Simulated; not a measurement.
# Al2F6, a composed functional: a self-consistent calculation at fixed positions

Program: an electronic-structure code (development build), plane waves with its own PAW datasets. The cell is strained, with displaced atoms. It was generated, and needn't be a real material.

## Input

Lengths are in Å, energies in eV and positions fractional. Keys for the starting density, mixing and convergence are left out.

```yaml
crystal:
  lattice:
    - [4.939886, -0.007049, 0.016113]
    - [-2.476048, 4.297718, -0.008652]
    - [-2.45842, 1.434341, 4.178306]
  atoms:
    - { symbol: Al, position: [0.015003, 0.006124, 0.004885] }
    - { symbol: Al, position: [0.501598, 0.493001, 0.482671] }
    - { symbol: F, position: [0.658803, 0.748885, 0.729707] }
    - { symbol: F, position: [0.266822, 0.184686, 0.784172] }
    - { symbol: F, position: [0.820071, 0.322267, 0.751122] }
    - { symbol: F, position: [0.34212, 0.275782, 0.252077] }
    - { symbol: F, position: [0.751645, 0.83659, 0.249344] }
    - { symbol: F, position: [0.19124, 0.671683, 0.246392] }
kpoints:
  mp_grid: { grid: [5, 5, 4], shift: [0.0, 0.0, 0.0] }
magnetization:
  spin_polarized: false
scf:
  occupations: { method: methfessel_paxton, width: 0.0193 }
  lower_state_search: "off"
hamiltonian:
  pseudopotentials: { kind: paw }
  xc: { exchange: b88, correlation: lyp }
basis:
  ecutwfc: 420
```

## Result

- Free energy: -5958.0573 eV per cell, -744.7572 eV per atom (its zero depends on the PAW datasets)
- Energy extrapolated to zero smearing: -5958.0573 eV per cell
- Valence electrons: 48
- k-points at the start of the run: 51
- Spin: not polarised

Electrons near each atom are the smooth valence density's integral over a sphere (radii in Å: Al 1.40, F 0.96). The spheres may overlap, only waves up to 11 Å⁻¹ are summed, and the values aren't ionic charges.

| Atom | Electrons |
|---|---|
| Al 1 | 4.28 |
| Al 2 | 5.30 |
| F 3 | 6.80 |
| F 4 | 6.85 |
| F 5 | 6.83 |
| F 6 | 6.88 |
| F 7 | 6.83 |
| F 8 | 6.83 |

Long-wave Fourier components of the smooth valence density, as the integral over the cell of the density times exp(-iG·r), in electrons:

| h k l | d, Å | Re | Im |
|---|---|---|---|
| 0 0 1 | 4.186 | 0.65 | -0.28 |
| 0 1 0 | 4.064 | -1.04 | -0.45 |
| 1 0 0 | 4.055 | -2.50 | -0.17 |
| 1 -1 -1 | 4.050 | -0.94 | -0.34 |
| 1 -1 0 | 3.550 | 10.2 | 1.47 |
| 0 1 1 | 3.544 | 10.9 | -1.30 |
| 1 0 -1 | 3.526 | 10.7 | -1.81 |
| 1 0 1 | 2.538 | -7.07 | -1.75 |
| 0 1 -1 | 2.535 | -7.08 | -1.81 |
| 1 -1 -2 | 2.526 | -8.50 | -2.49 |
| 1 -2 -1 | 2.480 | -11.2 | 0.86 |
| 1 1 0 | 2.474 | -10.0 | 1.60 |
| 2 -1 -1 | 2.470 | -12.4 | 0.41 |
| 1 -1 1 | 2.173 | 1.01 | -1.17 |

This state isn't known to be the ground state.
